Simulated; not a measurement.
# Pb2Ti2O6, r2SCAN +U: a self-consistent calculation at fixed positions

Program: an electronic-structure code (development build), plane waves with its own PAW datasets. The cell matches entry 9011193 of the Crystallography Open Database, at 0.990 times its volume per atom.

## Input

Lengths are in Å, energies in eV and positions fractional. Keys for the starting density, mixing and convergence are left out.

```yaml
crystal:
  lattice:
    - [7.91314676, 0.0, 0.0]
    - [0.0, 3.95657338, 0.0]
    - [0.0, 0.0, 3.95657338]
  atoms:
    - { symbol: Pb, position: [0.0, 0.0, 0.0] }
    - { symbol: Pb, position: [0.5, 0.0, 0.0] }
    - { symbol: Ti, position: [0.25, 0.5, 0.5] }
    - { symbol: Ti, position: [0.75, 0.5, 0.5] }
    - { symbol: O, position: [0.25, 0.5, 0.0] }
    - { symbol: O, position: [0.75, 0.5, 0.0] }
    - { symbol: O, position: [0.25, 0.0, 0.5] }
    - { symbol: O, position: [0.75, 0.0, 0.5] }
    - { symbol: O, position: [0.0, 0.5, 0.5] }
    - { symbol: O, position: [0.5, 0.5, 0.5] }
kpoints:
  mp_grid: { grid: [3, 5, 5], shift: [0.0, 0.0, 0.0] }
magnetization:
  spin_polarized: false
scf:
  occupations: { method: fermi_dirac }
hamiltonian:
  pseudopotentials: { kind: paw }
  xc: r2scan
  hubbard:
    projectors: all-electron-ortho-atomic
    sites: [{ species: Ti, l: d, u_eff: 3.57 }]
basis:
  ecutwfc: 500
```

## Result

- Free energy: -32265.6056 eV per cell, -3226.5606 eV per atom (its zero depends on the PAW datasets)
- Energy extrapolated to zero smearing: -32265.6056 eV per cell
- Valence electrons: 88
- k-points at the start of the run: 12
- Spin: not polarised

Electrons near each atom are the smooth valence density's integral over a sphere (radii in Å: Pb 1.40, Ti 1.40, O 0.95). The spheres may overlap, only waves up to 11 Å⁻¹ are summed, and the values aren't ionic charges.

| Atom | Electrons |
|---|---|
| Pb 1 | 11.77 |
| Pb 2 | 11.77 |
| Ti 3 | 11.68 |
| Ti 4 | 11.68 |
| O 5 | 5.75 |
| O 6 | 5.75 |
| O 7 | 5.75 |
| O 8 | 5.75 |
| O 9 | 5.75 |
| O 10 | 5.75 |

Eigenvalues of the Hubbard occupation matrices (for one spin):

- Ti 3 3d: 0.15 0.15 0.15 0.29 0.29
- Ti 4 3d: 0.15 0.15 0.15 0.29 0.29

Long-wave Fourier components of the smooth valence density, as its integral over the cell times exp(-iG·r), in electrons:

| h k l | d, Å | Re | Im |
|---|---|---|---|
| 0 0 1 | 3.957 | -8.57 | 0.00 |
| 0 1 0 | 3.957 | -8.57 | 0.00 |
| 2 0 0 | 3.957 | -8.57 | 0.00 |
| 0 1 1 | 2.798 | 18.5 | 0.00 |
| 0 1 -1 | 2.798 | 18.5 | 0.00 |
| 2 0 1 | 2.798 | 18.5 | 0.00 |
| 2 0 -1 | 2.798 | 18.5 | 0.00 |
| 2 1 0 | 2.798 | 18.5 | 0.00 |
| 2 -1 0 | 2.798 | 18.5 | 0.00 |
| 2 1 1 | 2.284 | 21.3 | 0.00 |
| 2 1 -1 | 2.284 | 21.3 | 0.00 |
| 2 -1 1 | 2.284 | 21.3 | 0.00 |
| 2 -1 -1 | 2.284 | 21.3 | 0.00 |
| 0 0 2 | 1.978 | 35.8 | 0.00 |

This state isn't known to be the ground state.
